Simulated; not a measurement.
# HfO8Si2Cs, a composed functional: a self-consistent calculation at fixed positions

Program: an electronic-structure code (development build), plane waves with its own PAW datasets. The cell is a known structure type with other elements put in, at an estimated volume. It was generated, and needn't be a real material.

## Input

Lengths are in Å, energies in eV and positions fractional. Keys for the starting density, mixing and convergence are left out.

```yaml
crystal:
  lattice:
    - [4.383186, 2.639804, 0.0]
    - [4.383186, -2.639804, 0.0]
    - [0.499695, 0.0, -8.90985]
  atoms:
    - { symbol: Hf, position: [0.0, 0.0, 0.5] }
    - { symbol: O, position: [0.7888, 0.7888, 0.5811] }
    - { symbol: O, position: [0.2112, 0.2112, 0.4189] }
    - { symbol: O, position: [0.6787, 0.6787, 0.851] }
    - { symbol: O, position: [0.3213, 0.3213, 0.149] }
    - { symbol: O, position: [0.3119, 0.7859, 0.6478] }
    - { symbol: O, position: [0.2141, 0.6881, 0.3522] }
    - { symbol: O, position: [0.6881, 0.2141, 0.3522] }
    - { symbol: O, position: [0.7859, 0.3119, 0.6478] }
    - { symbol: Si, position: [0.6436, 0.6436, 0.6925] }
    - { symbol: Si, position: [0.3564, 0.3564, 0.3075] }
    - { symbol: Cs, position: [0.0, 0.0, 0.0] }
kpoints:
  mp_grid: { grid: [4, 4, 2], shift: [0.0, 0.0, 0.5] }
magnetization:
  spin_polarized: false
scf:
  occupations: { method: fermi_dirac, width: 0.0279 }
  lower_state_search: "off"
hamiltonian:
  pseudopotentials: { kind: paw }
  xc: { exchange: rpw86, correlation: pbe }
basis:
  ecutwfc: 420
```

## Result

- Free energy: -27403.6577 eV per cell, -2283.6381 eV per atom (its zero depends on the PAW datasets)
- Energy extrapolated to zero smearing: -27403.6199 eV per cell
- Valence electrons: 91
- k-points at the start of the run: 10
- Spin: not polarised

Electrons near each atom are the smooth valence density's integral over a sphere (radii in Å: Hf 1.40, O 0.95, Si 1.40, Cs 1.40). The spheres may overlap, only waves up to 11 Å⁻¹ are summed, and the values aren't ionic charges.

| Atom | Electrons |
|---|---|
| Hf 1 | 25.03 |
| O 2 | 5.88 |
| O 3 | 5.88 |
| O 4 | 5.79 |
| O 5 | 5.79 |
| O 6 | 5.86 |
| O 7 | 5.86 |
| O 8 | 5.86 |
| O 9 | 5.86 |
| Si 10 | 8.97 |
| Si 11 | 8.97 |
| Cs 12 | 6.66 |

Long-wave Fourier components of the smooth valence density, as its integral over the cell times exp(-iG·r), in electrons:

| h k l | d, Å | Re | Im |
|---|---|---|---|
| 0 0 1 | 8.910 | -36.3 | 0.00 |
| 0 1 0 | 4.521 | 20.1 | 0.00 |
| 1 0 0 | 4.521 | 20.1 | 0.00 |
| 0 0 2 | 4.455 | 19.7 | 0.00 |
| 1 1 0 | 4.376 | 26.3 | 0.00 |
| 0 1 1 | 4.079 | -34.2 | 0.00 |
| 1 0 1 | 4.079 | -34.2 | 0.00 |
| 1 1 1 | 4.018 | -4.31 | 0.00 |
| 0 1 -1 | 3.985 | -3.21 | 0.00 |
| 1 0 -1 | 3.985 | -3.21 | 0.00 |
| 1 1 -1 | 3.844 | -37.4 | 0.00 |
| 0 1 2 | 3.220 | 26.6 | 0.00 |
| 1 0 2 | 3.220 | 26.6 | 0.00 |
| 1 1 2 | 3.213 | 13.9 | 0.00 |

This state isn't known to be the ground state.
